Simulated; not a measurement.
# SrTl3, r2SCAN: a self-consistent calculation at fixed positions

Program: an electronic-structure code (development build), plane waves with its own PAW datasets. The cell is a slab in vacuum. It was generated, and needn't be a real material.

## Input

Lengths are in Å, energies in eV and positions fractional. Keys for the starting density, mixing and convergence are left out.

```yaml
crystal:
  lattice:
    - [4.996391, 0.0, 0.0]
    - [0.002147, -4.994941, 0.0]
    - [0.0, 0.0, 19.43765916]
  atoms:
    - { symbol: Sr, position: [0.044502, 0.020124, 0.56269947] }
    - { symbol: Tl, position: [0.071588, 0.499318, 0.45521787] }
    - { symbol: Tl, position: [0.479237, 0.512608, 0.56270455] }
    - { symbol: Tl, position: [0.511877, 0.001602, 0.43729546] }
kpoints:
  mp_grid: { grid: [4, 4, 1], shift: [0.5, 0.5, 0.0] }
magnetization:
  spin_polarized: false
scf:
  occupations: { method: methfessel_paxton, width: 0.0741 }
  lower_state_search: "off"
hamiltonian:
  pseudopotentials: { kind: paw }
  xc: r2scan
efield:
  axis: 3
  dipole_correction: true
basis:
  ecutwfc: 500
```

## Result

- Free energy: -37930.1127 eV per cell, -9482.5282 eV per atom (its zero depends on the PAW datasets)
- Energy extrapolated to zero smearing: -37930.1136 eV per cell
- Valence electrons: 49
- k-points at the start of the run: 8
- Spin: not polarised

Electrons near each atom are the smooth valence density's integral over a sphere (radii in Å: Sr 1.40, Tl 1.40). The spheres may overlap, only waves up to 11 Å⁻¹ are summed, and the values aren't ionic charges.

| Atom | Electrons |
|---|---|
| Sr 1 | 8.00 |
| Tl 2 | 11.30 |
| Tl 3 | 11.33 |
| Tl 4 | 11.22 |

Long-wave Fourier components of the smooth valence density, as its integral over the cell times exp(-iG·r), in electrons:

| h k l | d, Å | Re | Im |
|---|---|---|---|
| 0 0 1 | 19.438 | -44.9 | 0.16 |
| 0 0 2 | 9.719 | 33.8 | 0.07 |
| 0 0 3 | 6.479 | -19.0 | -0.80 |
| 1 0 0 | 4.996 | -4.36 | -6.83 |
| 0 1 0 | 4.995 | -3.28 | -0.23 |
| 0 0 4 | 4.859 | 4.20 | 1.86 |
| 1 0 1 | 4.839 | 3.92 | 6.31 |
| 1 0 -1 | 4.839 | 3.31 | 6.47 |
| 0 1 1 | 4.838 | 3.29 | -2.16 |
| 0 1 -1 | 4.838 | 3.35 | 2.58 |
| 1 0 2 | 4.444 | -2.10 | -4.89 |
| 1 0 -2 | 4.444 | -1.18 | -5.43 |
| 0 1 2 | 4.443 | -3.37 | 3.79 |
| 0 1 -2 | 4.443 | -3.47 | -4.11 |

This state isn't known to be the ground state.
